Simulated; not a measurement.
# YbO6Sr, a composed functional: a self-consistent calculation at fixed positions

Program: an electronic-structure code (development build), plane waves with its own PAW datasets. The system is an isolated atom, molecule or cluster in a periodic box.

## Input

Lengths are in Å, energies in eV and positions fractional. Keys for the starting density, mixing and convergence are left out.

```yaml
crystal:
  lattice:
    - [11.564238, 0.0, 0.0]
    - [0.0, 12.532849, 0.0]
    - [0.0, 0.0, 10.870723]
  atoms:
    - { symbol: Yb, position: [0.503310257, 0.552243162, 0.505309739], spin: 1 }
    - { symbol: O, position: [0.577500235, 0.634083293, 0.630612679] }
    - { symbol: O, position: [0.470383044, 0.679601387, 0.395322998] }
    - { symbol: O, position: [0.652765054, 0.533524219, 0.425979499] }
    - { symbol: O, position: [0.347234946, 0.575256749, 0.587831998] }
    - { symbol: O, position: [0.427412583, 0.468911704, 0.369387321] }
    - { symbol: O, position: [0.541147451, 0.427640901, 0.603870924] }
    - { symbol: Sr, position: [0.602547274, 0.320398613, 0.392844984] }
kpoints:
  mp_grid: { grid: [1, 1, 1], shift: [0, 0, 0] }
magnetization:
  spin_polarized: true
scf:
  occupations: { method: gaussian, width: 0.095 }
hamiltonian:
  pseudopotentials: { kind: paw }
  xc:
    exchange: pbe
    correlation: pbe
    exx: [{ coeff: 0.165, omega: 0.632 }, { coeff: 0.05 }]
basis:
  ecutwfc: 420
```

## Result

- Free energy: -20725.9395 eV per cell, -2590.7424 eV per atom (its zero depends on the PAW datasets)
- Energy extrapolated to zero smearing: -20725.9395 eV per cell
- Valence electrons: 70
- k-points at the start of the run: 1
- Spin: collinear
- Total spin moment of the cell: about 8.0 μB

Electrons near each atom are the smooth valence density's integral over a sphere (radii in Å: Yb 1.40, O 0.95, Sr 1.40). The spheres may overlap, only waves up to 11 Å⁻¹ are summed, and the values aren't ionic charges. The spin moments are the program's own, from other spheres that don't overlap.

| Atom | Electrons | Spin moment, μB |
|---|---|---|
| Yb 1 | 23.41 | 1.23 |
| O 2 | 5.39 | 1.10 |
| O 3 | 5.29 | 1.27 |
| O 4 | 5.46 | 0.82 |
| O 5 | 5.30 | 1.25 |
| O 6 | 5.43 | 0.85 |
| O 7 | 5.48 | 0.77 |
| Sr 8 | 7.90 | -0.02 |

Long-wave Fourier components of the smooth valence density, as its integral over the cell times exp(-iG·r), in electrons:

| h k l | d, Å | Re | Im |
|---|---|---|---|
| 0 1 0 | 12.533 | -55.2 | 9.89 |
| 1 0 0 | 11.564 | -59.3 | 6.18 |
| 0 0 1 | 10.871 | -57.8 | -4.01 |
| 1 1 0 | 8.499 | 51.2 | -12.3 |
| 1 -1 0 | 8.499 | 42.4 | 5.78 |
| 0 1 1 | 8.212 | 41.7 | -8.05 |
| 0 1 -1 | 8.212 | 51.2 | -10.2 |
| 1 0 1 | 7.921 | 51.4 | -1.84 |
| 1 0 -1 | 7.921 | 47.2 | -8.09 |
| 1 1 1 | 6.696 | -41.5 | 8.40 |
| 1 1 -1 | 6.696 | -44.9 | 14.1 |
| 1 -1 1 | 6.696 | -40.4 | -3.85 |
| 1 -1 -1 | 6.696 | -31.9 | -7.07 |
| 0 2 0 | 6.266 | 25.6 | -17.1 |

This state isn't known to be the ground state.
